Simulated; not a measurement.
# RhGdO2, a composed functional: a self-consistent calculation at fixed positions

Program: an electronic-structure code (development build), plane waves with its own PAW datasets. The cell is a known structure type with other elements put in, then strained and with its atoms displaced. It was generated, and needn't be a real material.

## Input

Lengths are in Å, energies in eV and positions fractional. Keys for the starting density, mixing and convergence are left out.

```yaml
crystal:
  lattice:
    - [3.395322, -0.17011, 0.011549]
    - [-1.84498, 2.926815, -0.021332]
    - [-1.728539, 1.003954, 5.504931]
  atoms:
    - { symbol: Rh, position: [0.008292, 0.022441, 0.983229] }
    - { symbol: Gd, position: [0.510668, 0.499678, 0.505225] }
    - { symbol: O, position: [0.312976, 0.717689, 0.813793] }
    - { symbol: O, position: [0.690646, 0.144427, 0.243757] }
kpoints:
  mp_grid: { grid: [7, 6, 3], shift: [0.5, 0.0, 0.5] }
magnetization:
  spin_polarized: false
scf:
  occupations: { method: fermi_dirac }
  lower_state_search: "off"
hamiltonian:
  pseudopotentials: { kind: paw }
  xc: { exchange: pbe, correlation: lda }
basis:
  ecutwfc: 420
```

## Result

- Free energy: -17003.5695 eV per cell, -4250.8924 eV per atom (its zero depends on the PAW datasets)
- Energy extrapolated to zero smearing: -17003.3755 eV per cell
- Valence electrons: 47
- k-points at the start of the run: 64
- Spin: not polarised

Electrons near each atom are the smooth valence density's integral over a sphere (radii in Å: Rh 1.40, Gd 1.40, O 0.95). The spheres may overlap, only waves up to 11 Å⁻¹ are summed, and the values aren't ionic charges.

| Atom | Electrons |
|---|---|
| Rh 1 | 16.26 |
| Gd 2 | 16.07 |
| O 3 | 5.69 |
| O 4 | 5.68 |

Long-wave Fourier components of the smooth valence density, as its integral over the cell times exp(-iG·r), in electrons:

| h k l | d, Å | Re | Im |
|---|---|---|---|
| 0 0 1 | 5.516 | 2.03 | 1.57 |
| 1 -1 -1 | 2.987 | -0.52 | 0.27 |
| 1 -1 0 | 2.866 | 12.7 | 3.94 |
| 0 1 0 | 2.795 | 1.87 | -0.66 |
| 0 0 2 | 2.758 | 12.3 | 4.15 |
| 1 0 0 | 2.743 | -2.97 | 0.21 |
| 0 1 1 | 2.670 | 12.0 | -2.49 |
| 1 0 -1 | 2.637 | 10.9 | -3.22 |
| 1 -1 -2 | 2.439 | 24.6 | -1.70 |
| 0 1 -1 | 2.347 | 22.4 | 2.45 |
| 1 0 1 | 2.308 | 22.3 | -1.48 |
| 1 -1 1 | 2.252 | -1.96 | 3.93 |
| 0 1 2 | 2.140 | -3.95 | 0.74 |
| 1 0 -2 | 2.129 | -0.47 | -2.06 |

This state isn't known to be the ground state.
